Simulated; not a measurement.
# Br8Pb4, PBE: a self-consistent calculation at fixed positions

Program: an electronic-structure code (development build), plane waves with its own PAW datasets. The cell is a slab in vacuum. It was generated, and needn't be a real material.

## Input

Lengths are in Å, energies in eV and positions fractional. Keys for the starting density, mixing and convergence are left out.

```yaml
crystal:
  lattice:
    - [4.737962, 0.0, 0.0]
    - [0.014302, 8.089208, 0.0]
    - [0.0, 0.0, 27.36402599]
  atoms:
    - { symbol: Br, position: [0.21508, 0.840903, 0.34361994] }
    - { symbol: Br, position: [0.739411, 0.16252, 0.65638006] }
    - { symbol: Br, position: [0.247206, 0.372677, 0.4544404] }
    - { symbol: Br, position: [0.708462, 0.623229, 0.51787567] }
    - { symbol: Br, position: [0.196208, 0.482167, 0.60934409] }
    - { symbol: Br, position: [0.672807, 0.488091, 0.38538225] }
    - { symbol: Br, position: [0.289922, 0.987403, 0.5511193] }
    - { symbol: Br, position: [0.711279, 0.044859, 0.42777911] }
    - { symbol: Pb, position: [0.228315, 0.240669, 0.37205299] }
    - { symbol: Pb, position: [0.746768, 0.764831, 0.64095342] }
    - { symbol: Pb, position: [0.310433, 0.751965, 0.46391507] }
    - { symbol: Pb, position: [0.788969, 0.256437, 0.52799254] }
kpoints:
  mp_grid: { grid: [4, 3, 1], shift: [0.0, 0.0, 0.0] }
magnetization:
  spin_polarized: false
scf:
  occupations: { method: fermi_dirac }
hamiltonian:
  pseudopotentials: { kind: paw }
  xc: pbe
basis:
  ecutwfc: 420
efield:
  axis: 3
  dipole_correction: true
```

## Result

- Free energy: -69897.3857 eV per cell, -5824.7821 eV per atom (its zero depends on the PAW datasets)
- Energy extrapolated to zero smearing: -69897.3385 eV per cell
- Valence electrons: 112
- k-points at the start of the run: 7
- Spin: not polarised

Electrons near each atom are the smooth valence density's integral over a sphere (radii in Å: Br 1.40, Pb 1.40). The spheres may overlap, only waves up to 11 Å⁻¹ are summed, and the values aren't ionic charges.

| Atom | Electrons |
|---|---|
| Br 1 | 5.95 |
| Br 2 | 5.95 |
| Br 3 | 6.20 |
| Br 4 | 6.13 |
| Br 5 | 5.96 |
| Br 6 | 6.05 |
| Br 7 | 6.02 |
| Br 8 | 6.02 |
| Pb 9 | 11.87 |
| Pb 10 | 11.66 |
| Pb 11 | 11.82 |
| Pb 12 | 11.72 |

Long-wave Fourier components of the smooth valence density, as the integral over the cell of the density times exp(-iG·r), in electrons:

| h k l | d, Å | Re | Im |
|---|---|---|---|
| 0 0 1 | 27.364 | -90.0 | -2.20 |
| 0 0 2 | 13.682 | 40.1 | 5.02 |
| 0 0 3 | 9.121 | 3.99 | -7.51 |
| 0 1 0 | 8.089 | -0.69 | -2.71 |
| 0 1 1 | 7.757 | -4.60 | 3.26 |
| 0 1 -1 | 7.757 | 8.81 | 2.49 |
| 0 1 2 | 6.963 | 4.81 | -3.13 |
| 0 1 -2 | 6.963 | -13.5 | -2.18 |
| 0 0 4 | 6.841 | -18.2 | 7.54 |
| 0 1 3 | 6.052 | -0.42 | 1.21 |
| 0 1 -3 | 6.052 | 8.33 | 0.49 |
| 0 0 5 | 5.473 | 4.75 | -3.95 |
| 0 1 4 | 5.223 | -7.49 | 2.00 |
| 0 1 -4 | 5.223 | 6.60 | 2.97 |

This state isn't known to be the ground state.
